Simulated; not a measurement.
# Cl6Sc2Rb2, a composed functional: a self-consistent calculation at fixed positions

Program: an electronic-structure code (development build), plane waves with its own PAW datasets. The cell is a known structure type with other elements put in, at an estimated volume. It was generated, and needn't be a real material.

## Input

Lengths are in Å, energies in eV and positions fractional. Keys for the starting density, mixing and convergence are left out.

```yaml
crystal:
  lattice:
    - [7.304529, 0.0, 0.0]
    - [-3.652264, 6.325911, 0.0]
    - [0.0, 0.0, 6.007602]
  atoms:
    - { symbol: Cl, position: [0.1611, 0.8389, 0.25] }
    - { symbol: Cl, position: [0.3222, 0.1611, 0.75] }
    - { symbol: Cl, position: [0.1611, 0.3222, 0.25] }
    - { symbol: Cl, position: [0.8389, 0.1611, 0.75] }
    - { symbol: Cl, position: [0.6778, 0.8389, 0.25] }
    - { symbol: Cl, position: [0.8389, 0.6778, 0.75] }
    - { symbol: Sc, position: [0.0, 0.0, 0.0] }
    - { symbol: Sc, position: [0.0, 0.0, 0.5] }
    - { symbol: Rb, position: [0.3333, 0.6667, 0.75] }
    - { symbol: Rb, position: [0.6666, 0.3333, 0.25] }
kpoints:
  mp_grid: { grid: [3, 3, 3], shift: [0.0, 0.0, 0.0] }
magnetization:
  spin_polarized: false
scf:
  occupations: { method: methfessel_paxton, width: 0.0213 }
  lower_state_search: "off"
hamiltonian:
  pseudopotentials: { kind: paw }
  xc: { exchange: r2scan, correlation: pbe }
basis:
  ecutwfc: 500
```

## Result

- Free energy: -17360.9055 eV per cell, -1736.0906 eV per atom (its zero depends on the PAW datasets)
- Energy extrapolated to zero smearing: -17360.9055 eV per cell
- Valence electrons: 82
- k-points at the start of the run: 8
- Spin: not polarised

Electrons near each atom are the smooth valence density's integral over a sphere (radii in Å: Cl 1.28, Sc 1.40, Rb 1.40). The spheres may overlap, only waves up to 11 Å⁻¹ are summed, and the values aren't ionic charges.

| Atom | Electrons |
|---|---|
| Cl 1 | 6.32 |
| Cl 2 | 6.32 |
| Cl 3 | 6.32 |
| Cl 4 | 6.32 |
| Cl 5 | 6.32 |
| Cl 6 | 6.32 |
| Sc 7 | 9.75 |
| Sc 8 | 9.75 |
| Rb 9 | 7.45 |
| Rb 10 | 7.45 |

Long-wave Fourier components of the smooth valence density, as its integral over the cell times exp(-iG·r), in electrons:

| h k l | d, Å | Re | Im |
|---|---|---|---|
| 0 1 0 | 6.326 | 19.2 | 0.00 |
| 1 0 0 | 6.326 | 19.1 | 0.00 |
| 1 -1 0 | 6.326 | 19.1 | 0.00 |
| 0 1 1 | 4.356 | -2.02 | 0.00 |
| 0 1 -1 | 4.356 | 2.02 | 0.00 |
| 1 0 1 | 4.356 | 2.01 | 0.00 |
| 1 0 -1 | 4.356 | -2.01 | 0.00 |
| 1 -1 1 | 4.356 | -2.01 | 0.00 |
| 1 -1 -1 | 4.356 | 2.01 | 0.00 |
| 1 1 0 | 3.652 | 16.3 | 0.00 |
| 1 -2 0 | 3.652 | 16.3 | 0.00 |
| 2 -1 0 | 3.652 | 16.3 | 0.01 |
| 0 2 0 | 3.163 | -2.35 | 0.00 |
| 2 0 0 | 3.163 | -2.35 | 0.00 |

This state isn't known to be the ground state.
